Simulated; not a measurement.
# Cs2Sm2Hg2Se6, r2SCAN: a self-consistent calculation at fixed positions

Program: an electronic-structure code (development build), plane waves with its own PAW datasets. The cell is strained, with displaced atoms. It was generated, and needn't be a real material.

## Input

Lengths are in Å, energies in eV and positions fractional. Keys for the starting density, mixing and convergence are left out.

```yaml
crystal:
  lattice:
    - [4.375316, 0.001073, -1.0e-05]
    - [2.185674, -8.085563, 0.001482]
    - [2.5e-05, 0.002086, -11.3605]
  atoms:
    - { symbol: Cs, position: [0.693569, 0.520113, 0.762908] }
    - { symbol: Cs, position: [0.254492, 0.50746, 0.265744] }
    - { symbol: Sm, position: [0.040119, 0.978726, 0.987372] }
    - { symbol: Sm, position: [0.953595, 0.003909, 0.494745] }
    - { symbol: Hg, position: [0.462581, 0.077112, 0.76049] }
    - { symbol: Hg, position: [0.639384, 0.893296, 0.256726] }
    - { symbol: Se, position: [0.356381, 0.234134, 0.970008] }
    - { symbol: Se, position: [0.620292, 0.769807, 0.451246] }
    - { symbol: Se, position: [0.616943, 0.781485, 0.026443] }
    - { symbol: Se, position: [0.388698, 0.250806, 0.545006] }
    - { symbol: Se, position: [0.028642, 0.857213, 0.740749] }
    - { symbol: Se, position: [0.962371, 0.086931, 0.217544] }
kpoints:
  mp_grid: { grid: [4, 3, 2], shift: [0.5, 0.0, 0.5] }
magnetization:
  spin_polarized: false
scf:
  occupations: { method: fermi_dirac }
hamiltonian:
  pseudopotentials: { kind: paw }
  xc: r2scan
basis:
  ecutwfc: 500
```

## Result

- Free energy: -88417.9425 eV per cell, -7368.1619 eV per atom (its zero depends on the PAW datasets)
- Energy extrapolated to zero smearing: -88417.7132 eV per cell
- Valence electrons: 186
- k-points at the start of the run: 12
- Spin: not polarised

Electrons near each atom are the smooth valence density's integral over a sphere (radii in Å: Cs 1.40, Sm 1.40, Hg 1.40, Se 1.40). The spheres may overlap, only waves up to 11 Å⁻¹ are summed, and the values aren't ionic charges.

| Atom | Electrons |
|---|---|
| Cs 1 | 6.68 |
| Cs 2 | 6.68 |
| Sm 3 | 13.71 |
| Sm 4 | 13.60 |
| Hg 5 | 18.54 |
| Hg 6 | 18.73 |
| Se 7 | 14.99 |
| Se 8 | 15.17 |
| Se 9 | 15.14 |
| Se 10 | 15.01 |
| Se 11 | 15.05 |
| Se 12 | 15.16 |

Long-wave Fourier components of the smooth valence density, as the integral over the cell of the density times exp(-iG·r), in electrons:

| h k l | d, Å | Re | Im |
|---|---|---|---|
| 0 0 1 | 11.361 | 3.39 | 1.01 |
| 0 1 0 | 8.086 | 73.2 | 9.31 |
| 0 1 -1 | 6.589 | -8.35 | 0.56 |
| 0 1 1 | 6.587 | 18.5 | -2.50 |
| 0 0 2 | 5.680 | 2.40 | 2.70 |
| 0 1 -2 | 4.649 | 0.78 | -5.38 |
| 0 1 2 | 4.647 | -14.3 | -7.96 |
| 1 0 0 | 4.224 | -17.1 | 8.22 |
| 1 1 0 | 4.223 | -24.4 | 14.3 |
| 0 2 0 | 4.043 | -4.01 | 9.80 |
| 1 0 1 | 3.959 | 22.2 | -12.2 |
| 1 0 -1 | 3.959 | -17.5 | -1.38 |
| 1 1 -1 | 3.958 | 9.76 | -7.99 |
| 1 1 1 | 3.958 | -12.8 | -9.19 |

This state isn't known to be the ground state. Spin polarisation was switched off, and a magnetic state may lie much lower.
